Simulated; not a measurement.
# Tb2Ge2, PBE +U: a self-consistent calculation at fixed positions

Program: an electronic-structure code (development build), plane waves with its own PAW datasets. The cell matches entry 1539236 of the Crystallography Open Database, at 0.970 times its volume per atom.

## Input

Lengths are in Å, energies in eV and positions fractional. Keys for the starting density, mixing and convergence are left out.

```yaml
crystal:
  lattice:
    - [2.11807664, 5.28093912, 0.0]
    - [2.11807664, -5.28093912, 0.0]
    - [0.0, 0.0, -7.75819801]
  atoms:
    - { symbol: Tb, position: [0.1413, 0.8587, 0.75], spin: 6.0 }
    - { symbol: Tb, position: [0.8587, 0.1413, 0.25], spin: 6.0 }
    - { symbol: Ge, position: [0.422, 0.578, 0.75], spin: 0.0 }
    - { symbol: Ge, position: [0.578, 0.422, 0.25], spin: 0.0 }
kpoints:
  mp_grid: { grid: [5, 5, 3], shift: [0.0, 0.0, 0.5] }
magnetization:
  spin_polarized: true
scf:
  occupations: { method: gaussian, width: 0.2988 }
hamiltonian:
  pseudopotentials: { kind: paw }
  xc: pbe
  hubbard:
    projectors: all-electron-ortho-atomic
    sites: [{ species: Tb, l: f, u_eff: 2.81 }]
basis:
  ecutwfc: 420
```

## Result

- Free energy: -28475.5098 eV per cell, -7118.8775 eV per atom (its zero depends on the PAW datasets)
- Energy extrapolated to zero smearing: -28475.3614 eV per cell
- Valence electrons: 66
- k-points at the start of the run: 38 (the crystal's symmetry wasn't imposed)
- Spin: collinear
- Total spin moment of the cell: about 11.8 μB

Electrons near each atom are the smooth valence density's integral over a sphere (radii in Å: Tb 1.40, Ge 1.40). The spheres may overlap, only waves up to 11 Å⁻¹ are summed, and the values aren't ionic charges. The spin moments are the program's own, from other spheres that don't overlap.

| Atom | Electrons | Spin moment, μB |
|---|---|---|
| Tb 1 | 16.57 | 5.77 |
| Tb 2 | 16.57 | 5.77 |
| Ge 3 | 12.64 | 0.00 |
| Ge 4 | 12.64 | 0.00 |

Long-wave Fourier components of the smooth valence density, as its integral over the cell times exp(-iG·r), in electrons:

| h k l | d, Å | Re | Im |
|---|---|---|---|
| 1 -1 0 | 5.281 | 7.39 | 0.00 |
| 1 -1 1 | 4.365 | 8.85 | 0.00 |
| 1 -1 -1 | 4.365 | -8.85 | 0.00 |
| 0 1 0 | 3.932 | -2.42 | 0.00 |
| 1 0 0 | 3.932 | -2.42 | 0.00 |
| 0 0 2 | 3.879 | -49.3 | 0.00 |
| 0 1 1 | 3.507 | -29.7 | 0.00 |
| 0 1 -1 | 3.507 | 29.7 | 0.00 |
| 1 0 1 | 3.507 | 29.7 | 0.00 |
| 1 0 -1 | 3.507 | -29.7 | 0.00 |
| 1 -1 2 | 3.126 | -6.14 | 0.00 |
| 1 -1 -2 | 3.126 | -6.14 | 0.00 |
| 0 1 2 | 2.761 | 2.46 | 0.00 |
| 0 1 -2 | 2.761 | 2.46 | 0.00 |

This state isn't known to be the ground state. An open f shell has many self-consistent states, and a run often ends in a higher one.
